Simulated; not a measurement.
# CaPt, a composed functional: a self-consistent calculation at fixed positions

Program: an electronic-structure code (development build), plane waves with its own PAW datasets. The cell is a known structure type with other elements put in, then strained and with its atoms displaced. It was generated, and needn't be a real material.

## Input

Lengths are in Å, energies in eV and positions fractional. Keys for the starting density, mixing and convergence are left out.

```yaml
crystal:
  lattice:
    - [3.56128, 0.009492, -0.0001]
    - [0.009492, 3.572164, 0.062751]
    - [-0.0001, 0.062751, 3.495011]
  atoms:
    - { symbol: Ca, position: [0.999287, 0.017235, 0.960728] }
    - { symbol: Pt, position: [0.551374, 0.538254, 0.525328] }
kpoints:
  mp_grid: { grid: [3, 3, 3], shift: [0, 0, 0] }
magnetization:
  spin_polarized: false
scf:
  occupations: { method: fermi_dirac }
hamiltonian:
  pseudopotentials: { kind: paw }
  xc:
    exchange: pbe
    correlation: pbe
    exx: { coeff: 0.376, omega: 0.254 }
basis:
  ecutwfc: 420
```

## Result

The hybrid ran on the mesh above. Its free energy and density were then corrected to a 5×5×5 mesh, by adding the change that a PBE run showed between the two meshes.

- Free energy: -14345.9978 eV per cell, -7172.9989 eV per atom (its zero depends on the PAW datasets)
- Valence electrons: 28
- k-points at the start of the run: 14
- Spin: not polarised

Electrons near each atom are the smooth valence density's integral over a sphere (radii in Å: Ca 1.40, Pt 1.40). The spheres may overlap, only waves up to 11 Å⁻¹ are summed, and the values aren't ionic charges.

| Atom | Electrons |
|---|---|
| Ca 1 | 8.50 |
| Pt 2 | 16.97 |

Long-wave Fourier components of the smooth valence density, as its integral over the cell times exp(-iG·r), in electrons:

| h k l | d, Å | Re | Im |
|---|---|---|---|
| 0 1 0 | 3.570 | -5.94 | 2.33 |
| 1 0 0 | 3.561 | -5.58 | 4.06 |
| 0 0 1 | 3.493 | -6.18 | 3.55 |
| 0 1 1 | 2.542 | 13.2 | -2.91 |
| 1 1 0 | 2.528 | 12.4 | -5.34 |
| 1 -1 0 | 2.515 | 13.7 | -0.22 |
| 1 0 -1 | 2.494 | 13.4 | -2.59 |
| 1 0 1 | 2.494 | 12.5 | -2.99 |
| 0 1 -1 | 2.454 | 13.0 | -2.31 |
| 1 1 1 | 2.073 | -1.30 | 5.00 |
| 1 -1 -1 | 2.066 | -2.96 | -1.02 |
| 1 1 -1 | 2.024 | -2.52 | 1.29 |
| 1 -1 1 | 2.017 | -2.83 | 2.82 |
| 0 2 0 | 1.785 | 7.44 | -3.02 |

This state isn't known to be the ground state.
